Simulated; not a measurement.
# Ag2Ti2, r2SCAN: a self-consistent calculation at fixed positions

Program: an electronic-structure code (development build), plane waves with its own PAW datasets. The cell is strained, with displaced atoms. It was generated, and needn't be a real material.

## Input

Lengths are in Å, energies in eV and positions fractional. Keys for the starting density, mixing and convergence are left out.

```yaml
crystal:
  lattice:
    - [2.774493, -0.039313, -3.91167]
    - [-0.042108, 2.832968, -0.001989]
    - [2.873273, -0.044903, 3.981981]
  atoms:
    - { symbol: Ag, position: [0.999558, 0.004649, 0.009339] }
    - { symbol: Ag, position: [0.504943, 0.012238, 0.511658] }
    - { symbol: Ti, position: [0.964039, 0.494507, 0.495923] }
    - { symbol: Ti, position: [0.484696, 0.475539, 0.958516] }
kpoints:
  mp_grid: { grid: [4, 6, 4], shift: [0.0, 0.0, 0.5] }
magnetization:
  spin_polarized: false
scf:
  occupations: { method: fermi_dirac }
  lower_state_search: "off"
hamiltonian:
  pseudopotentials: { kind: paw }
  xc: r2scan
basis:
  ecutwfc: 500
```

## Result

- Free energy: -20215.7596 eV per cell, -5053.9399 eV per atom (its zero depends on the PAW datasets)
- Energy extrapolated to zero smearing: -20215.6791 eV per cell
- Valence electrons: 62
- k-points at the start of the run: 48
- Spin: not polarised

Electrons near each atom are the smooth valence density's integral over a sphere (radii in Å: Ag 1.40, Ti 1.40). The spheres may overlap, only waves up to 11 Å⁻¹ are summed, and the values aren't ionic charges.

| Atom | Electrons |
|---|---|
| Ag 1 | 18.41 |
| Ag 2 | 18.46 |
| Ti 3 | 10.95 |
| Ti 4 | 10.96 |

Long-wave Fourier components of the smooth valence density, as its integral over the cell times exp(-iG·r), in electrons:

| h k l | d, Å | Re | Im |
|---|---|---|---|
| 0 0 1 | 4.646 | -0.30 | 2.44 |
| 1 0 0 | 4.538 | -0.18 | 1.73 |
| 1 0 -1 | 3.946 | 12.3 | 1.23 |
| 0 1 0 | 2.832 | 10.5 | -2.59 |
| 1 0 1 | 2.822 | 11.0 | -6.06 |
| 0 1 -1 | 2.446 | 0.03 | 1.05 |
| 1 -1 0 | 2.428 | 0.11 | -1.62 |
| 1 0 -2 | 2.408 | 0.45 | 3.57 |
| 0 1 1 | 2.392 | 0.57 | -1.37 |
| 1 1 0 | 2.378 | 0.08 | 0.79 |
| 2 0 -1 | 2.362 | 0.50 | -2.30 |
| 0 0 2 | 2.323 | 30.4 | 0.50 |
| 1 1 -1 | 2.302 | 30.9 | 1.22 |
| 1 -1 -1 | 2.300 | 30.6 | 1.23 |

This state isn't known to be the ground state.
